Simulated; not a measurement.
# Ca2Ti2O6, r2SCAN: a self-consistent calculation at fixed positions

Program: an electronic-structure code (development build), plane waves with its own PAW datasets. The cell matches entry 1011211 of the Crystallography Open Database, at 0.992 times its volume per atom.

## Input

Lengths are in Å, energies in eV and positions fractional. Keys for the starting density, mixing and convergence are left out.

```yaml
crystal:
  lattice:
    - [3.78441372, 0.0, 0.0]
    - [0.0, 3.78441372, 0.0]
    - [0.0, 0.0, 7.56882743]
  atoms:
    - { symbol: Ca, position: [0.0, 0.0, 0.0] }
    - { symbol: Ca, position: [0.0, 0.0, 0.5] }
    - { symbol: Ti, position: [0.5, 0.5, 0.25] }
    - { symbol: Ti, position: [0.5, 0.5, 0.75] }
    - { symbol: O, position: [0.5, 0.5, 0.0] }
    - { symbol: O, position: [0.5, 0.5, 0.5] }
    - { symbol: O, position: [0.0, 0.5, 0.25] }
    - { symbol: O, position: [0.0, 0.5, 0.75] }
    - { symbol: O, position: [0.5, 0.0, 0.25] }
    - { symbol: O, position: [0.5, 0.0, 0.75] }
kpoints:
  mp_grid: { grid: [5, 5, 3], shift: [0.0, 0.0, 0.0] }
magnetization:
  spin_polarized: false
scf:
  occupations: { method: fermi_dirac }
hamiltonian:
  pseudopotentials: { kind: paw }
  xc: r2scan
basis:
  ecutwfc: 500
```

## Result

- Free energy: -12081.6181 eV per cell, -1208.1618 eV per atom (its zero depends on the PAW datasets)
- Energy extrapolated to zero smearing: -12081.6181 eV per cell
- Valence electrons: 80
- k-points at the start of the run: 12
- Spin: not polarised

Electrons near each atom are the smooth valence density's integral over a sphere (radii in Å: Ca 1.40, Ti 1.40, O 0.95). The spheres may overlap, only waves up to 11 Å⁻¹ are summed, and the values aren't ionic charges.

| Atom | Electrons |
|---|---|
| Ca 1 | 8.38 |
| Ca 2 | 8.38 |
| Ti 3 | 12.66 |
| Ti 4 | 12.66 |
| O 5 | 5.83 |
| O 6 | 5.83 |
| O 7 | 5.83 |
| O 8 | 5.83 |
| O 9 | 5.83 |
| O 10 | 5.83 |

Long-wave Fourier components of the smooth valence density, as its integral over the cell times exp(-iG·r), in electrons:

| h k l | d, Å | Re | Im |
|---|---|---|---|
| 0 1 0 | 3.784 | -13.7 | 0.00 |
| 1 0 0 | 3.784 | -13.7 | 0.00 |
| 0 0 2 | 3.784 | -13.7 | 0.00 |
| 1 1 0 | 2.676 | 14.7 | 0.00 |
| 1 -1 0 | 2.676 | 14.7 | 0.00 |
| 0 1 2 | 2.676 | 14.7 | 0.00 |
| 0 1 -2 | 2.676 | 14.7 | 0.00 |
| 1 0 2 | 2.676 | 14.7 | 0.00 |
| 1 0 -2 | 2.676 | 14.7 | 0.00 |
| 1 1 2 | 2.185 | 18.1 | 0.00 |
| 1 1 -2 | 2.185 | 18.1 | 0.00 |
| 1 -1 2 | 2.185 | 18.1 | 0.00 |
| 1 -1 -2 | 2.185 | 18.1 | 0.00 |
| 0 2 0 | 1.892 | 32.4 | 0.00 |

This state isn't known to be the ground state.
